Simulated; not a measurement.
# PbGeS4Li2, PBE: a self-consistent calculation at fixed positions

Program: an electronic-structure code (development build), plane waves with its own PAW datasets. The cell is strained, with displaced atoms. It was generated, and needn't be a real material.

## Input

Lengths are in Å, energies in eV and positions fractional. Keys for the starting density, mixing and convergence are left out.

```yaml
crystal:
  lattice:
    - [-3.2287, 3.128202, 3.964135]
    - [3.107676, -3.12188, 3.857103]
    - [3.370046, 3.263226, -3.958822]
  atoms:
    - { symbol: Pb, position: [0.006365, 0.00739, 0.004079] }
    - { symbol: Ge, position: [0.49036, 0.49527, 0.993808] }
    - { symbol: S, position: [0.45982, 0.465335, 0.599993] }
    - { symbol: S, position: [0.534566, 0.147609, 0.99017] }
    - { symbol: S, position: [0.843671, 0.871996, 0.383792] }
    - { symbol: S, position: [0.125402, 0.533924, 0.977378] }
    - { symbol: Li, position: [0.733878, 0.24081, 0.484352] }
    - { symbol: Li, position: [0.239467, 0.754319, 0.505477] }
kpoints:
  mp_grid: { grid: [4, 4, 4], shift: [0.5, 0.0, 0.5] }
magnetization:
  spin_polarized: false
scf:
  occupations: { method: fermi_dirac }
  lower_state_search: "off"
hamiltonian:
  pseudopotentials: { kind: paw }
  xc: pbe
basis:
  ecutwfc: 420
```

## Result

- Free energy: -20225.2755 eV per cell, -2528.1594 eV per atom (its zero depends on the PAW datasets)
- Energy extrapolated to zero smearing: -20225.2755 eV per cell
- Valence electrons: 58
- k-points at the start of the run: 32
- Spin: not polarised

Electrons near each atom are the smooth valence density's integral over a sphere (radii in Å: Pb 1.40, Ge 1.40, S 1.32, Li 1.40). The spheres may overlap, only waves up to 11 Å⁻¹ are summed, and the values aren't ionic charges.

| Atom | Electrons |
|---|---|
| Pb 1 | 11.79 |
| Ge 2 | 13.55 |
| S 3 | 5.37 |
| S 4 | 5.51 |
| S 5 | 5.39 |
| S 6 | 5.40 |
| Li 7 | 3.01 |
| Li 8 | 2.84 |

Long-wave Fourier components of the smooth valence density, as its integral over the cell times exp(-iG·r), in electrons:

| h k l | d, Å | Re | Im |
|---|---|---|---|
| 1 0 -1 | 5.063 | -4.51 | -0.46 |
| 1 0 0 | 4.953 | -4.29 | -0.73 |
| 0 1 -1 | 4.940 | -4.29 | 0.74 |
| 0 1 0 | 4.910 | -3.92 | -1.23 |
| 0 0 1 | 4.649 | 19.1 | 0.58 |
| 1 -1 0 | 4.449 | 18.6 | 0.56 |
| 1 1 -1 | 3.909 | 9.37 | 0.00 |
| 1 -1 -1 | 3.235 | 12.2 | 0.19 |
| 1 -1 1 | 3.193 | 12.5 | -0.60 |
| 1 1 -2 | 3.023 | 21.5 | 8.74 |
| 2 0 -1 | 2.971 | 20.5 | -7.84 |
| 1 1 0 | 2.962 | 19.8 | 8.96 |
| 0 2 -1 | 2.903 | 18.7 | -8.18 |
| 1 0 -2 | 2.776 | -1.06 | -4.47 |

This state isn't known to be the ground state.
